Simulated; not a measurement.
# NaCl6YCs2, PBE: a self-consistent calculation at fixed positions

Program: an electronic-structure code (development build), plane waves with its own PAW datasets. The cell is a known structure type with other elements put in, at an estimated volume. It was generated, and needn't be a real material.

## Input

Lengths are in Å, energies in eV and positions fractional. Keys for the starting density, mixing and convergence are left out.

```yaml
crystal:
  lattice:
    - [0.0, 5.431302, 5.431302]
    - [5.431302, 0.0, 5.431302]
    - [5.431302, 5.431302, 0.0]
  atoms:
    - { symbol: Na, position: [0.5, 0.5, 0.5] }
    - { symbol: Cl, position: [0.7554, 0.2446, 0.2446] }
    - { symbol: Cl, position: [0.2446, 0.7554, 0.2446] }
    - { symbol: Cl, position: [0.2446, 0.7554, 0.7554] }
    - { symbol: Cl, position: [0.7554, 0.2446, 0.7554] }
    - { symbol: Cl, position: [0.2446, 0.2446, 0.7554] }
    - { symbol: Cl, position: [0.7554, 0.7554, 0.2446] }
    - { symbol: "Y", position: [0.0, 0.0, 0.0] }
    - { symbol: Cs, position: [0.25, 0.25, 0.25] }
    - { symbol: Cs, position: [0.75, 0.75, 0.75] }
kpoints:
  mp_grid: { grid: [3, 3, 3], shift: [0.0, 0.0, 0.0] }
magnetization:
  spin_polarized: false
scf:
  occupations: { method: fermi_dirac, width: 0.0364 }
  lower_state_search: "off"
hamiltonian:
  pseudopotentials: { kind: paw }
  xc: pbe
basis:
  ecutwfc: 420
```

## Result

- Free energy: -23175.2213 eV per cell, -2317.5221 eV per atom (its zero depends on the PAW datasets)
- Energy extrapolated to zero smearing: -23175.2213 eV per cell
- Valence electrons: 80
- k-points at the start of the run: 4
- Spin: not polarised

Electrons near each atom are the smooth valence density's integral over a sphere (radii in Å: Na 1.40, Cl 1.28, Y 1.40, Cs 1.40). The spheres may overlap, only waves up to 11 Å⁻¹ are summed, and the values aren't ionic charges.

| Atom | Electrons |
|---|---|
| Na 1 | 8.26 |
| Cl 2 | 6.24 |
| Cl 3 | 6.24 |
| Cl 4 | 6.24 |
| Cl 5 | 6.24 |
| Cl 6 | 6.24 |
| Cl 7 | 6.24 |
| Y 8 | 8.78 |
| Cs 9 | 6.68 |
| Cs 10 | 6.68 |

Long-wave Fourier components of the smooth valence density, as its integral over the cell times exp(-iG·r), in electrons:

| h k l | d, Å | Re | Im |
|---|---|---|---|
| 0 0 1 | 6.271 | 1.89 | 0.00 |
| 0 1 0 | 6.271 | 1.89 | 0.00 |
| 1 0 0 | 6.271 | 1.89 | 0.00 |
| 1 1 1 | 6.271 | 1.89 | 0.00 |
| 0 1 1 | 5.431 | 15.4 | 0.00 |
| 1 0 1 | 5.431 | 15.4 | 0.00 |
| 1 1 0 | 5.431 | 15.4 | 0.00 |
| 0 1 -1 | 3.841 | 13.3 | 0.00 |
| 1 0 -1 | 3.841 | 13.3 | 0.00 |
| 1 1 2 | 3.841 | 13.3 | 0.00 |
| 1 2 1 | 3.841 | 13.3 | 0.00 |
| 1 -1 0 | 3.841 | 13.3 | 0.00 |
| 2 1 1 | 3.841 | 13.3 | 0.00 |
| 0 1 2 | 3.275 | -1.45 | 0.00 |

This state isn't known to be the ground state.
